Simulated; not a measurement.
# Pd4Sb4Te4, r2SCAN: a self-consistent calculation at fixed positions

Program: an electronic-structure code (development build), plane waves with its own PAW datasets. The cell is a slab in vacuum. It was generated, and needn't be a real material.

## Input

Lengths are in Å, energies in eV and positions fractional. Keys for the starting density, mixing and convergence are left out.

```yaml
crystal:
  lattice:
    - [6.535416, 0.0, 0.0]
    - [-0.085115, -6.427613, 0.0]
    - [0.0, 0.0, 22.03339302]
  atoms:
    - { symbol: Pd, position: [0.98955, 0.014089, 0.43068048] }
    - { symbol: Pd, position: [0.484878, 0.515261, 0.43378512] }
    - { symbol: Pd, position: [0.498415, 0.015621, 0.57588128] }
    - { symbol: Pd, position: [0.987414, 0.582131, 0.58089391] }
    - { symbol: Sb, position: [0.600701, 0.630725, 0.61422192] }
    - { symbol: Sb, position: [0.872904, 0.104248, 0.53805702] }
    - { symbol: Sb, position: [0.141609, 0.388018, 0.38577808] }
    - { symbol: Sb, position: [0.320734, 0.858268, 0.45990572] }
    - { symbol: Te, position: [0.397486, 0.382122, 0.5410006] }
    - { symbol: Te, position: [0.13277, 0.884446, 0.60796179] }
    - { symbol: Te, position: [0.843079, 0.649942, 0.47064161] }
    - { symbol: Te, position: [0.634688, 0.108893, 0.3935492] }
kpoints:
  mp_grid: { grid: [3, 3, 1], shift: [0.5, 0.5, 0.0] }
magnetization:
  spin_polarized: false
scf:
  occupations: { method: fermi_dirac, width: 0.0141 }
  lower_state_search: "off"
hamiltonian:
  pseudopotentials: { kind: paw }
  xc: r2scan
efield:
  axis: 3
  dipole_correction: true
basis:
  ecutwfc: 500
```

## Result

- Free energy: -81917.5126 eV per cell, -6826.4594 eV per atom (its zero depends on the PAW datasets)
- Energy extrapolated to zero smearing: -81917.5122 eV per cell
- Valence electrons: 196
- k-points at the start of the run: 5
- Spin: not polarised

Electrons near each atom are the smooth valence density's integral over a sphere (radii in Å: Pd 1.40, Sb 1.40, Te 1.40). The spheres may overlap, only waves up to 11 Å⁻¹ are summed, and the values aren't ionic charges.

| Atom | Electrons |
|---|---|
| Pd 1 | 17.58 |
| Pd 2 | 17.49 |
| Pd 3 | 17.42 |
| Pd 4 | 17.57 |
| Sb 5 | 13.11 |
| Sb 6 | 13.11 |
| Sb 7 | 12.95 |
| Sb 8 | 13.11 |
| Te 9 | 14.23 |
| Te 10 | 14.43 |
| Te 11 | 14.14 |
| Te 12 | 14.09 |

Long-wave Fourier components of the smooth valence density, as the integral over the cell of the density times exp(-iG·r), in electrons:

| h k l | d, Å | Re | Im |
|---|---|---|---|
| 0 0 1 | 22.033 | -171 | 3.19 |
| 0 0 2 | 11.017 | 105 | -4.56 |
| 0 0 3 | 7.345 | -27.8 | 3.19 |
| 1 0 0 | 6.535 | -2.17 | -0.81 |
| 0 1 0 | 6.428 | 4.54 | 12.1 |
| 1 0 1 | 6.265 | 1.55 | -1.09 |
| 1 0 -1 | 6.265 | 2.22 | 1.34 |
| 0 1 1 | 6.170 | -21.4 | -10.7 |
| 0 1 -1 | 6.170 | 12.9 | -10.8 |
| 1 0 2 | 5.620 | -0.80 | 3.15 |
| 1 0 -2 | 5.620 | -1.46 | -0.02 |
| 0 1 2 | 5.552 | 26.0 | 7.18 |
| 0 1 -2 | 5.552 | -19.5 | 7.47 |
| 0 0 4 | 5.508 | -33.7 | 0.56 |

This state isn't known to be the ground state.
